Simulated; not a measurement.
# MnSb2O6, r2SCAN +U: a self-consistent calculation at fixed positions

Program: an electronic-structure code (development build), plane waves with its own PAW datasets. The cell matches entry 4342220 of the Crystallography Open Database, at 1.030 times its volume per atom. It carries a charge of -1 e.

## Input

Lengths are in Å, energies in eV and positions fractional. Keys for the starting density, mixing and convergence are left out.

```yaml
crystal:
  lattice:
    - [5.25724054, 0.0, 0.0]
    - [-2.62861522, 4.55290123, 0.0]
    - [0.0, 0.0, 4.7082105]
  atoms:
    - { symbol: Mn, position: [0.0, 0.0, 0.0] }
    - { symbol: Sb, position: [0.33333, 0.66667, 0.5] }
    - { symbol: Sb, position: [0.66667, 0.33333, 0.5] }
    - { symbol: O, position: [0.3565, 0.0, 0.2677] }
    - { symbol: O, position: [0.0, 0.3565, 0.2677] }
    - { symbol: O, position: [0.6435, 0.6435, 0.2677] }
    - { symbol: O, position: [0.0, 0.6435, 0.7323] }
    - { symbol: O, position: [0.6435, 0.0, 0.7323] }
    - { symbol: O, position: [0.3565, 0.3565, 0.7323] }
kpoints:
  mp_grid: { grid: [4, 4, 4], shift: [0.0, 0.0, 0.0] }
magnetization:
  spin_polarized: false
scf:
  occupations: { method: cold, width: 0.0361 }
hamiltonian:
  pseudopotentials: { kind: paw }
  xc: r2scan
  hubbard:
    projectors: all-electron-ortho-atomic
    sites:
      - { species: Mn, l: d, u_eff: 5.08 }
      - { species: O, l: p, u_eff: 6.07 }
total_charge: -1
basis:
  ecutwfc: 500
```

## Result

- Free energy: -20283.9659 eV per cell, -2253.7740 eV per atom (its zero depends on the PAW datasets)
- Energy extrapolated to zero smearing: -20283.9668 eV per cell
- Valence electrons: 82
- k-points at the start of the run: 36 (the crystal's symmetry wasn't imposed)
- Spin: not polarised

Electrons near each atom are the smooth valence density's integral over a sphere (radii in Å: Mn 1.40, Sb 1.40, O 0.95). The spheres may overlap, only waves up to 11 Å⁻¹ are summed, and the values aren't ionic charges.

| Atom | Electrons |
|---|---|
| Mn 1 | 14.19 |
| Sb 2 | 13.73 |
| Sb 3 | 13.73 |
| O 4 | 5.85 |
| O 5 | 5.85 |
| O 6 | 5.85 |
| O 7 | 5.85 |
| O 8 | 5.85 |
| O 9 | 5.85 |

Eigenvalues of the Hubbard occupation matrices (for one spin):

- Mn 1 3d: 0.04 0.04 0.93 0.96 0.98
- O 4 2p: 0.79 0.86 0.95
- O 5 2p: 0.79 0.86 0.95
- O 6 2p: 0.79 0.86 0.95
- O 7 2p: 0.79 0.86 0.95
- O 8 2p: 0.79 0.86 0.95
- O 9 2p: 0.79 0.86 0.95

Long-wave Fourier components of the smooth valence density, as the integral over the cell of the density times exp(-iG·r), in electrons:

| h k l | d, Å | Re | Im |
|---|---|---|---|
| 0 0 1 | 4.708 | -13.5 | 0.00 |
| 1 0 0 | 4.553 | -1.16 | 0.00 |
| 0 1 0 | 4.553 | -1.16 | 0.00 |
| 1 -1 0 | 4.553 | -1.16 | 0.00 |
| 1 0 1 | 3.273 | 20.4 | 0.00 |
| 1 0 -1 | 3.273 | 20.4 | 0.00 |
| 0 1 1 | 3.273 | 20.4 | 0.00 |
| 0 1 -1 | 3.273 | 20.4 | 0.00 |
| 1 -1 1 | 3.273 | 20.4 | 0.00 |
| 1 -1 -1 | 3.273 | 20.4 | 0.00 |
| 1 1 0 | 2.629 | 13.0 | 0.00 |
| 2 -1 0 | 2.629 | 13.0 | 0.00 |
| 1 -2 0 | 2.629 | 13.0 | 0.00 |
| 0 0 2 | 2.354 | 1.45 | 0.00 |

This state isn't known to be the ground state. Spin polarisation was switched off, and a magnetic state may lie much lower.
